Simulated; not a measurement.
# K2SeNa6, PBE: a self-consistent calculation at fixed positions

Program: an electronic-structure code (development build), plane waves with its own PAW datasets. The cell is a known structure type with other elements put in, then strained and with its atoms displaced. It was generated, and needn't be a real material.

## Input

Lengths are in Å, energies in eV and positions fractional. Keys for the starting density, mixing and convergence are left out.

```yaml
crystal:
  lattice:
    - [0.002861, 4.97474, 4.948244]
    - [4.978627, 0.024391, 4.926715]
    - [4.956397, 4.930979, 0.046621]
  atoms:
    - { symbol: K, position: [0.247242, 0.256422, 0.252371] }
    - { symbol: K, position: [0.746554, 0.749483, 0.748799] }
    - { symbol: Se, position: [0.003926, 0.004302, 0.000978] }
    - { symbol: Na, position: [0.753043, 0.247459, 0.246413] }
    - { symbol: Na, position: [0.241323, 0.758565, 0.24296] }
    - { symbol: Na, position: [0.241054, 0.756487, 0.763456] }
    - { symbol: Na, position: [0.767292, 0.251504, 0.737553] }
    - { symbol: Na, position: [0.245891, 0.248473, 0.746259] }
    - { symbol: Na, position: [0.755152, 0.757481, 0.235924] }
kpoints:
  mp_grid: { grid: [3, 3, 3], shift: [0.0, 0.5, 0.5] }
magnetization:
  spin_polarized: false
scf:
  occupations: { method: fermi_dirac }
  lower_state_search: "off"
hamiltonian:
  pseudopotentials: { kind: paw }
  xc: pbe
basis:
  ecutwfc: 420
```

## Result

- Free energy: -17461.8291 eV per cell, -1940.2032 eV per atom (its zero depends on the PAW datasets)
- Energy extrapolated to zero smearing: -17461.7762 eV per cell
- Valence electrons: 88
- k-points at the start of the run: 14
- Spin: not polarised

Electrons near each atom are the smooth valence density's integral over a sphere (radii in Å: K 1.40, Se 1.40, Na 1.40). The spheres may overlap, only waves up to 11 Å⁻¹ are summed, and the values aren't ionic charges.

| Atom | Electrons |
|---|---|
| K 1 | 7.89 |
| K 2 | 7.89 |
| Se 3 | 15.37 |
| Na 4 | 8.46 |
| Na 5 | 8.49 |
| Na 6 | 8.47 |
| Na 7 | 8.44 |
| Na 8 | 8.48 |
| Na 9 | 8.45 |

Long-wave Fourier components of the smooth valence density, as its integral over the cell times exp(-iG·r), in electrons:

| h k l | d, Å | Re | Im |
|---|---|---|---|
| 1 1 1 | 5.733 | 16.5 | -0.83 |
| 1 0 0 | 5.729 | 16.6 | -0.38 |
| 0 1 0 | 5.695 | 15.2 | -0.41 |
| 0 0 1 | 5.661 | 15.2 | -0.10 |
| 0 1 1 | 4.966 | 15.8 | 1.56 |
| 1 0 1 | 4.940 | 15.7 | -0.55 |
| 1 1 0 | 4.914 | 15.7 | -1.20 |
| 1 -1 0 | 3.509 | 9.50 | 0.17 |
| 2 1 1 | 3.508 | 9.52 | -0.99 |
| 1 2 1 | 3.502 | 9.38 | -1.37 |
| 1 1 2 | 3.495 | 9.40 | 0.30 |
| 1 0 -1 | 3.484 | 9.33 | -1.06 |
| 0 1 -1 | 3.460 | 9.42 | 2.17 |
| 1 2 2 | 2.995 | 8.93 | -0.84 |

This state isn't known to be the ground state.
